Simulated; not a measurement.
# Ni2Er2, a composed functional: a self-consistent calculation at fixed positions

Program: an electronic-structure code (development build), plane waves with its own PAW datasets. The cell is a known structure type with other elements put in, at an estimated volume. It was generated, and needn't be a real material.

## Input

Lengths are in Å, energies in eV and positions fractional. Keys for the starting density, mixing and convergence are left out.

```yaml
crystal:
  lattice:
    - [3.647729, 0.0, 0.0]
    - [1.823864, -5.004967, 0.0]
    - [0.0, 0.0, -4.110963]
  atoms:
    - { symbol: Ni, position: [0.4295, 0.141, 0.75] }
    - { symbol: Ni, position: [0.5705, 0.859, 0.25] }
    - { symbol: Er, position: [0.1402, 0.7196, 0.75] }
    - { symbol: Er, position: [0.8598, 0.2804, 0.25] }
kpoints:
  mp_grid: { grid: [4, 2, 3], shift: [0, 0, 0] }
magnetization:
  spin_polarized: false
scf:
  occupations: { method: fermi_dirac }
hamiltonian:
  pseudopotentials: { kind: paw }
  xc:
    exchange: pbe
    correlation: pbe
    exx: { coeff: 0.231, omega: 0.208 }
basis:
  ecutwfc: 420
```

## Result

The hybrid ran on the mesh above. Its free energy and density were then corrected to a 5×4×5 mesh, by adding the change that a PBE run showed between the two meshes.

- Free energy: -35844.2371 eV per cell, -8961.0593 eV per atom (its zero depends on the PAW datasets)
- Valence electrons: 80
- Spin: not polarised

Electrons near each atom are the smooth valence density's integral over a sphere (radii in Å: Ni 1.38, Er 1.40). The spheres may overlap, only waves up to 11 Å⁻¹ are summed, and the values aren't ionic charges.

| Atom | Electrons |
|---|---|
| Ni 1 | 17.78 |
| Ni 2 | 17.78 |
| Er 3 | 20.15 |
| Er 4 | 20.15 |

Long-wave Fourier components of the smooth valence density, as the integral over the cell of the density times exp(-iG·r), in electrons:

| h k l | d, Å | Re | Im |
|---|---|---|---|
| 0 1 0 | 5.005 | 13.5 | 0.00 |
| 1 0 0 | 3.427 | -6.19 | 0.00 |
| 1 1 0 | 3.427 | -6.19 | 0.00 |
| 0 1 1 | 3.177 | -7.92 | 0.00 |
| 0 1 -1 | 3.177 | 7.92 | 0.00 |
| 1 0 1 | 2.632 | 31.6 | -0.01 |
| 1 0 -1 | 2.632 | -31.6 | -0.01 |
| 1 1 1 | 2.632 | -31.6 | 0.01 |
| 1 1 -1 | 2.632 | 31.6 | 0.01 |
| 0 2 0 | 2.502 | -28.8 | 0.00 |
| 1 2 0 | 2.462 | -28.1 | 0.00 |
| 1 -1 0 | 2.462 | -28.1 | 0.00 |
| 0 2 1 | 2.138 | 30.0 | 0.04 |
| 0 2 -1 | 2.138 | -30.0 | 0.04 |

This state isn't known to be the ground state. Spin polarisation was switched off, and a magnetic state may lie much lower.
